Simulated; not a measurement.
# Re2, r2SCAN with spin-orbit coupling: a self-consistent calculation at fixed positions

Program: an electronic-structure code (development build), plane waves with its own PAW datasets. The cell is strained, with displaced atoms. It was generated, and needn't be a real material.

## Input

Lengths are in Å, energies in eV and positions fractional. Keys for the starting density, mixing and convergence are left out.

```yaml
crystal:
  lattice:
    - [1.424696, 2.428865, -0.012573]
    - [-1.413931, 2.42265, 0.005713]
    - [-0.029528, -0.006396, 4.376497]
  atoms:
    - { symbol: Re, position: [0.321634, 0.372591, 0.249923] }
    - { symbol: Re, position: [0.657453, 0.681288, 0.792503] }
kpoints:
  mp_grid: { grid: [7, 7, 4], shift: [0.5, 0.0, 0.0] }
magnetization:
  noncollinear: true
  spin_orbit: true
scf:
  occupations: { method: fermi_dirac }
hamiltonian:
  pseudopotentials: { kind: paw_fr }
  xc: r2scan
basis:
  ecutwfc: 500
```

## Result

- Free energy: -21712.5933 eV per cell, -10856.2967 eV per atom (its zero depends on the PAW datasets)
- Energy extrapolated to zero smearing: -21712.5668 eV per cell
- Valence electrons: 30
- k-points at the start of the run: 99
- Spin: spinor wavefunctions, with every site's spin moment under 0.01 μB

Electrons near each atom are the smooth valence density's integral over a sphere (radii in Å: Re 1.40). The spheres may overlap, only waves up to 11 Å⁻¹ are summed, and the values aren't ionic charges.

| Atom | Electrons |
|---|---|
| Re 1 | 13.98 |
| Re 2 | 13.98 |

Long-wave Fourier components of the smooth valence density, as its integral over the cell times exp(-iG·r), in electrons:

| h k l | d, Å | Re | Im |
|---|---|---|---|
| 0 0 1 | 4.376 | 2.98 | -0.40 |
| 1 0 0 | 2.455 | -6.28 | -0.41 |
| 0 1 0 | 2.445 | -7.08 | 1.21 |
| 1 1 0 | 2.426 | -5.45 | 0.57 |
| 0 0 2 | 2.188 | -9.80 | 2.68 |
| 1 0 -1 | 2.153 | 8.01 | 1.62 |
| 0 1 1 | 2.144 | -8.79 | 2.74 |
| 1 0 1 | 2.129 | -9.41 | 0.64 |
| 0 1 -1 | 2.126 | 7.43 | -0.27 |
| 1 1 -1 | 2.124 | -9.59 | -0.28 |
| 1 1 1 | 2.119 | 8.07 | -1.95 |
| 1 0 -2 | 1.644 | 3.90 | 1.35 |
| 0 1 2 | 1.639 | 1.73 | -0.81 |
| 1 1 -2 | 1.627 | 1.07 | 0.18 |

This state isn't known to be the ground state.
